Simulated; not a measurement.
# BC5H9, r2SCAN: a self-consistent calculation at fixed positions

Program: an electronic-structure code (development build), plane waves with its own PAW datasets. The system is an isolated atom, molecule or cluster in a periodic box.

## Input

Lengths are in Å, energies in eV and positions fractional. Keys for the starting density, mixing and convergence are left out.

```yaml
crystal:
  lattice:
    - [14.563653, 0.0, 0.0]
    - [0.0, 11.780136, 0.0]
    - [0.0, 0.0, 13.651366]
  atoms:
    - { symbol: B, position: [0.374264609, 0.503066482, 0.59067738] }
    - { symbol: C, position: [0.365353134, 0.51364436, 0.497997271] }
    - { symbol: C, position: [0.428413372, 0.454607927, 0.419162584] }
    - { symbol: C, position: [0.510529163, 0.529368043, 0.4019618] }
    - { symbol: C, position: [0.578185924, 0.536478007, 0.479323124] }
    - { symbol: C, position: [0.640613519, 0.460352008, 0.487097747] }
    - { symbol: H, position: [0.384003728, 0.499536923, 0.669410204] }
    - { symbol: H, position: [0.309881211, 0.561521325, 0.463774148] }
    - { symbol: H, position: [0.387200786, 0.431408067, 0.353671526] }
    - { symbol: H, position: [0.453180209, 0.383102722, 0.457002603] }
    - { symbol: H, position: [0.542578413, 0.508502509, 0.330589796] }
    - { symbol: H, position: [0.486011093, 0.616897278, 0.392602207] }
    - { symbol: H, position: [0.569608827, 0.59742147, 0.5421369] }
    - { symbol: H, position: [0.690118789, 0.460646966, 0.550379354] }
    - { symbol: H, position: [0.654570592, 0.393876366, 0.432152692] }
kpoints:
  mp_grid: { grid: [1, 1, 1], shift: [0.0, 0.0, 0.0] }
magnetization:
  spin_polarized: false
scf:
  occupations: { method: gaussian, width: 0.042 }
  lower_state_search: "off"
hamiltonian:
  pseudopotentials: { kind: paw }
  xc: r2scan
basis:
  ecutwfc: 500
```

## Result

- Free energy: -1555.6590 eV per cell, -103.7106 eV per atom (its zero depends on the PAW datasets)
- Energy extrapolated to zero smearing: -1555.6590 eV per cell
- Valence electrons: 32
- k-points at the start of the run: 1
- Spin: not polarised

Electrons near each atom are the smooth valence density's integral over a sphere (radii in Å: B 1.15, C 1.06, H 0.66). The spheres may overlap, only waves up to 11 Å⁻¹ are summed, and the values aren't ionic charges.

| Atom | Electrons |
|---|---|
| B 1 | 3.67 |
| C 2 | 4.60 |
| C 3 | 4.62 |
| C 4 | 4.79 |
| C 5 | 4.80 |
| C 6 | 4.65 |
| H 7 | 0.87 |
| H 8 | 0.85 |
| H 9 | 0.86 |
| H 10 | 0.94 |
| H 11 | 0.86 |
| H 12 | 0.88 |
| H 13 | 0.83 |
| H 14 | 0.84 |
| H 15 | 0.86 |

Long-wave Fourier components of the smooth valence density, as its integral over the cell times exp(-iG·r), in electrons:

| h k l | d, Å | Re | Im |
|---|---|---|---|
| 1 0 0 | 14.564 | -24.5 | -1.74 |
| 0 0 1 | 13.651 | -27.7 | -5.16 |
| 0 1 0 | 11.780 | -29.3 | -0.33 |
| 1 0 1 | 9.960 | 21.7 | 5.91 |
| 1 0 -1 | 9.960 | 20.1 | -4.15 |
| 1 1 0 | 9.159 | 22.8 | 1.60 |
| 1 -1 0 | 9.159 | 22.0 | 1.92 |
| 0 1 1 | 8.919 | 25.0 | 4.85 |
| 0 1 -1 | 8.919 | 25.7 | -4.27 |
| 1 1 1 | 7.606 | -20.3 | -5.08 |
| 1 1 -1 | 7.606 | -19.1 | 3.44 |
| 1 -1 1 | 7.606 | -19.6 | -5.79 |
| 1 -1 -1 | 7.606 | -17.6 | 3.66 |
| 2 0 0 | 7.282 | 8.33 | 2.49 |

This state isn't known to be the ground state.
